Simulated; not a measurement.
# Cu2N2, PBE +U: a self-consistent calculation at fixed positions

Program: an electronic-structure code (development build), plane waves with its own PAW datasets. The cell is a known structure type with other elements put in, at an estimated volume. It was generated, and needn't be a real material.

## Input

Lengths are in Å, energies in eV and positions fractional. Keys for the starting density, mixing and convergence are left out.

```yaml
crystal:
  lattice:
    - [4.1258061, 2.06290305, 2.06290305]
    - [2.06290305, 4.1258061, 2.06290305]
    - [2.06290305, 2.06290305, 4.1258061]
  atoms:
    - { symbol: Cu, position: [0.0, 0.0, 0.0], spin: 2.0 }
    - { symbol: Cu, position: [0.5, 0.5, 0.5], spin: 2.0 }
    - { symbol: "N", position: [0.25, 0.25, 0.25] }
    - { symbol: "N", position: [0.75, 0.75, 0.75] }
kpoints:
  mp_grid: { grid: [7, 7, 7], shift: [0.5, 0.5, 0.5] }
magnetization:
  spin_polarized: true
scf:
  occupations: { method: fermi_dirac }
hamiltonian:
  pseudopotentials: { kind: paw }
  xc: pbe
  hubbard:
    projectors: all-electron-ortho-atomic
    sites: [{ species: Cu, l: d, u_eff: 6.15 }]
basis:
  ecutwfc: 420
```

## Result

- Free energy: -14011.0030 eV per cell, -3502.7507 eV per atom (its zero depends on the PAW datasets)
- Energy extrapolated to zero smearing: -14010.9699 eV per cell
- Valence electrons: 48
- k-points at the start of the run: 44
- Spin: collinear, with every site's spin moment under 0.01 μB

Electrons near each atom are the smooth valence density's integral over a sphere (radii in Å: Cu 1.40, N 1.02). The spheres may overlap, only waves up to 11 Å⁻¹ are summed, and the values aren't ionic charges.

| Atom | Electrons |
|---|---|
| Cu 1 | 19.31 |
| Cu 2 | 19.31 |
| N 3 | 4.74 |
| N 4 | 4.74 |

Long-wave Fourier components of the smooth valence density, as its integral over the cell times exp(-iG·r), in electrons:

| h k l | d, Å | Re | Im |
|---|---|---|---|
| 0 1 1 | 2.382 | 20.5 | 0.00 |
| 1 0 1 | 2.382 | 20.5 | 0.00 |
| 1 1 0 | 2.382 | 20.5 | 0.00 |
| 2 2 2 | 2.382 | 20.5 | 0.00 |
| 1 1 2 | 2.063 | 27.5 | 0.00 |
| 1 2 1 | 2.063 | 27.5 | 0.00 |
| 2 1 1 | 2.063 | 27.5 | 0.00 |
| 0 1 -1 | 1.459 | 18.5 | 0.00 |
| 1 0 -1 | 1.459 | 18.5 | 0.00 |
| 1 -1 0 | 1.459 | 18.5 | 0.00 |
| 2 3 3 | 1.459 | 18.5 | 0.00 |
| 3 2 3 | 1.459 | 18.5 | 0.00 |
| 3 3 2 | 1.459 | 18.5 | 0.00 |
| 1 2 3 | 1.244 | 12.2 | 0.00 |

This state isn't known to be the ground state.
